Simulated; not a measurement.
# AsCs, r2SCAN: a self-consistent calculation at fixed positions

Program: an electronic-structure code (development build), plane waves with its own PAW datasets. The cell is a known structure type with other elements put in, at an estimated volume. It was generated, and needn't be a real material.

## Input

Lengths are in Å, energies in eV and positions fractional. Keys for the starting density, mixing and convergence are left out.

```yaml
crystal:
  lattice:
    - [3.999105, 0.0, 0.0]
    - [0.0, 3.999105, 0.0]
    - [0.0, 0.0, 3.999105]
  atoms:
    - { symbol: As, position: [0.0, 0.0, 0.0] }
    - { symbol: Cs, position: [0.5, 0.5, 0.5] }
kpoints:
  mp_grid: { grid: [5, 5, 5], shift: [0.5, 0.5, 0.5] }
magnetization:
  spin_polarized: false
scf:
  occupations: { method: cold, width: 0.2969 }
  lower_state_search: "off"
hamiltonian:
  pseudopotentials: { kind: paw }
  xc: r2scan
basis:
  ecutwfc: 500
```

## Result

- Free energy: -10549.8293 eV per cell, -5274.9146 eV per atom (its zero depends on the PAW datasets)
- Energy extrapolated to zero smearing: -10549.8316 eV per cell
- Valence electrons: 24
- k-points at the start of the run: 10
- Spin: not polarised

Electrons near each atom are the smooth valence density's integral over a sphere (radii in Å: As 1.40, Cs 1.40). The spheres may overlap, only waves up to 11 Å⁻¹ are summed, and the values aren't ionic charges.

| Atom | Electrons |
|---|---|
| As 1 | 13.74 |
| Cs 2 | 6.72 |

Long-wave Fourier components of the smooth valence density, as its integral over the cell times exp(-iG·r), in electrons:

| h k l | d, Å | Re | Im |
|---|---|---|---|
| 0 0 1 | 3.999 | 7.11 | 0.00 |
| 0 1 0 | 3.999 | 7.11 | 0.00 |
| 1 0 0 | 3.999 | 7.11 | 0.00 |
| 0 1 1 | 2.828 | 12.2 | 0.00 |
| 0 1 -1 | 2.828 | 12.2 | 0.00 |
| 1 0 1 | 2.828 | 12.2 | 0.00 |
| 1 0 -1 | 2.828 | 12.2 | 0.00 |
| 1 1 0 | 2.828 | 12.2 | 0.00 |
| 1 -1 0 | 2.828 | 12.2 | 0.00 |
| 1 1 1 | 2.309 | 6.70 | 0.00 |
| 1 1 -1 | 2.309 | 6.70 | 0.00 |
| 1 -1 1 | 2.309 | 6.70 | 0.00 |
| 1 -1 -1 | 2.309 | 6.70 | 0.00 |
| 0 0 2 | 2.000 | 7.75 | 0.00 |

This state isn't known to be the ground state.
